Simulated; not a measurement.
# SnZrPd2, PBE0: a self-consistent calculation at fixed positions

Program: an electronic-structure code (development build), plane waves with its own PAW datasets. The cell is a known structure type with other elements put in, then strained and with its atoms displaced. It was generated, and needn't be a real material.

## Input

Lengths are in Å, energies in eV and positions fractional. Keys for the starting density, mixing and convergence are left out.

```yaml
crystal:
  lattice:
    - [-0.035614, 3.23911, 3.223741]
    - [3.178531, -0.009371, 3.197498]
    - [3.181632, 3.215969, -0.012472]
  atoms:
    - { symbol: Sn, position: [0.482764, 0.504548, 0.504279] }
    - { symbol: Zr, position: [0.983782, 0.031565, 0.995463] }
    - { symbol: Pd, position: [0.227129, 0.253352, 0.255452] }
    - { symbol: Pd, position: [0.750303, 0.761322, 0.771558] }
kpoints:
  mp_grid: { grid: [3, 3, 3], shift: [0, 0, 0] }
magnetization:
  spin_polarized: false
scf:
  occupations: { method: cold, width: 0.023 }
hamiltonian:
  pseudopotentials: { kind: paw }
  xc: pbe0
basis:
  ecutwfc: 420
```

## Result

The hybrid ran on the mesh above. Its free energy and density were then corrected to a 5×5×5 mesh, by adding the change that a PBE run showed between the two meshes.

- Free energy: -24166.0822 eV per cell, -6041.5205 eV per atom (its zero depends on the PAW datasets)
- Valence electrons: 62
- k-points at the start of the run: 14
- Spin: not polarised

Electrons near each atom are the smooth valence density's integral over a sphere (radii in Å: Sn 1.40, Zr 1.40, Pd 1.40). The spheres may overlap, only waves up to 11 Å⁻¹ are summed, and the values aren't ionic charges.

| Atom | Electrons |
|---|---|
| Sn 1 | 12.49 |
| Zr 2 | 10.08 |
| Pd 3 | 17.63 |
| Pd 4 | 17.63 |

Long-wave Fourier components of the smooth valence density, as the integral over the cell of the density times exp(-iG·r), in electrons:

| h k l | d, Å | Re | Im |
|---|---|---|---|
| 1 0 0 | 3.746 | -0.32 | -0.15 |
| 0 0 1 | 3.710 | -0.95 | 0.36 |
| 0 1 0 | 3.705 | -1.78 | -1.20 |
| 1 1 1 | 3.691 | -6.30 | -0.76 |
| 1 0 1 | 3.232 | -9.62 | 1.90 |
| 1 1 0 | 3.217 | -9.64 | -0.54 |
| 0 1 1 | 3.198 | -9.51 | 1.66 |
| 2 1 1 | 2.285 | 27.4 | 1.31 |
| 1 -1 0 | 2.285 | 27.6 | 4.09 |
| 1 0 -1 | 2.281 | 27.6 | 3.88 |
| 0 1 -1 | 2.275 | 27.7 | -0.20 |
| 1 1 2 | 2.262 | 27.0 | -2.48 |
| 1 2 1 | 2.254 | 26.8 | -2.69 |
| 2 0 1 | 1.956 | -4.87 | -0.42 |

This state isn't known to be the ground state.
